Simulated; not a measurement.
# PdPtF6P, LDA: a self-consistent calculation at fixed positions

Program: an electronic-structure code (development build), plane waves with its own PAW datasets. The cell is a crystal's, with a point defect. It was generated, and needn't be a real material.

## Input

Lengths are in Å, energies in eV and positions fractional. Keys for the starting density, mixing and convergence are left out.

```yaml
crystal:
  lattice:
    - [5.291765, -0.067942, 0.073975]
    - [-2.704722, 4.489163, -0.147068]
    - [0.109295, -3.090523, 4.955519]
  atoms:
    - { symbol: Pd, position: [0.002831, 0.990989, 0.020003] }
    - { symbol: Pt, position: [0.525098, 0.024953, 0.544964] }
    - { symbol: F, position: [0.275683, 0.16254, 0.74511] }
    - { symbol: F, position: [0.571714, 0.866155, 0.758224] }
    - { symbol: F, position: [0.864975, 0.418225, 0.735412] }
    - { symbol: F, position: [0.745153, 0.833975, 0.239343] }
    - { symbol: F, position: [0.417156, 0.135008, 0.254198] }
    - { symbol: F, position: [0.099791, 0.53216, 0.250782] }
    - { symbol: P, position: [0.890493, 0.679523, 0.423848] }
kpoints:
  mp_grid: { grid: [4, 5, 4], shift: [0.5, 0.0, 0.0] }
magnetization:
  spin_polarized: false
scf:
  occupations: { method: gaussian, width: 0.0462 }
  lower_state_search: "off"
hamiltonian:
  pseudopotentials: { kind: paw }
  xc: lda
total_charge: -2
basis:
  ecutwfc: 420
```

## Result

- Free energy: -24546.2794 eV per cell, -2727.3644 eV per atom (its zero depends on the PAW datasets)
- Energy extrapolated to zero smearing: -24546.2762 eV per cell
- Valence electrons: 85
- k-points at the start of the run: 40
- Spin: not polarised

Electrons near each atom are the smooth valence density's integral over a sphere (radii in Å: Pd 1.40, Pt 1.40, F 0.96, P 1.39). The spheres may overlap, only waves up to 11 Å⁻¹ are summed, and the values aren't ionic charges.

| Atom | Electrons |
|---|---|
| Pd 1 | 17.55 |
| Pt 2 | 18.51 |
| F 3 | 6.80 |
| F 4 | 6.78 |
| F 5 | 7.03 |
| F 6 | 6.77 |
| F 7 | 6.69 |
| F 8 | 6.82 |
| P 9 | 5.19 |

Long-wave Fourier components of the smooth valence density, as its integral over the cell times exp(-iG·r), in electrons:

| h k l | d, Å | Re | Im |
|---|---|---|---|
| 0 0 1 | 4.876 | -2.07 | 0.77 |
| 1 -1 0 | 4.326 | -3.04 | -4.29 |
| 0 1 -1 | 4.316 | -4.32 | -1.59 |
| 1 0 0 | 4.297 | -0.13 | 4.49 |
| 1 -1 1 | 3.981 | 25.1 | -4.68 |
| 1 0 -1 | 3.834 | 25.2 | 4.64 |
| 0 1 0 | 3.722 | 28.1 | -0.68 |
| 0 1 -2 | 2.896 | 18.8 | 9.57 |
| 1 0 1 | 2.836 | 17.9 | -8.57 |
| 1 -1 -1 | 2.796 | 21.8 | 6.67 |
| 2 -1 0 | 2.644 | 7.56 | -2.85 |
| 1 -2 1 | 2.615 | 8.03 | -3.22 |
| 1 1 -1 | 2.560 | 3.89 | -1.05 |
| 1 -1 2 | 2.525 | 5.82 | 1.36 |

This state isn't known to be the ground state.
